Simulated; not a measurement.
# OBH3, PBE: a self-consistent calculation at fixed positions

Program: an electronic-structure code (development build), plane waves with its own PAW datasets. The system is an isolated atom, molecule or cluster in a periodic box.

## Input

Lengths are in Å, energies in eV and positions fractional. Keys for the starting density, mixing and convergence are left out.

```yaml
crystal:
  lattice:
    - [8.926111, 0.0, 0.0]
    - [0.0, 10.492374, 0.0]
    - [0.0, 0.0, 9.397062]
  atoms:
    - { symbol: O, position: [0.544770124, 0.56305888, 0.398087012] }
    - { symbol: B, position: [0.506948105, 0.473126792, 0.506464544] }
    - { symbol: H, position: [0.580909493, 0.64346978, 0.453427436] }
    - { symbol: H, position: [0.564161795, 0.35653022, 0.491258734] }
    - { symbol: H, position: [0.419090507, 0.476103078, 0.601912988] }
kpoints:
  mp_grid: { grid: [1, 1, 1], shift: [0.0, 0.0, 0.0] }
magnetization:
  spin_polarized: false
scf:
  occupations: { method: fermi_dirac }
  lower_state_search: "off"
hamiltonian:
  pseudopotentials: { kind: paw }
  xc: pbe
basis:
  ecutwfc: 420
```

## Result

- Free energy: -770.5038 eV per cell, -154.1008 eV per atom (its zero depends on the PAW datasets)
- Energy extrapolated to zero smearing: -770.5038 eV per cell
- Valence electrons: 12
- k-points at the start of the run: 1
- Spin: not polarised

Electrons near each atom are the smooth valence density's integral over a sphere (radii in Å: O 0.95, B 1.15, H 0.66). The spheres may overlap, only waves up to 11 Å⁻¹ are summed, and the values aren't ionic charges.

| Atom | Electrons |
|---|---|
| O 1 | 5.84 |
| B 2 | 3.51 |
| H 3 | 0.87 |
| H 4 | 0.71 |
| H 5 | 0.79 |

Long-wave Fourier components of the smooth valence density, as its integral over the cell times exp(-iG·r), in electrons:

| h k l | d, Å | Re | Im |
|---|---|---|---|
| 0 1 0 | 10.492 | -10.3 | 1.51 |
| 0 0 1 | 9.397 | -9.94 | -3.22 |
| 1 0 0 | 8.926 | -10.8 | 2.05 |
| 0 1 1 | 7.000 | 10.1 | 1.75 |
| 0 1 -1 | 7.000 | 6.90 | -3.78 |
| 1 1 0 | 6.799 | 8.74 | -3.01 |
| 1 -1 0 | 6.799 | 9.91 | -0.21 |
| 1 0 1 | 6.472 | 10.4 | 1.27 |
| 1 0 -1 | 6.472 | 7.54 | -4.69 |
| 1 1 1 | 5.508 | -9.99 | 0.08 |
| 1 1 -1 | 5.508 | -4.54 | 4.46 |
| 1 -1 1 | 5.508 | -7.91 | -2.57 |
| 1 -1 -1 | 5.508 | -8.32 | 3.32 |
| 0 2 0 | 5.246 | 6.45 | -2.77 |

This state isn't known to be the ground state.
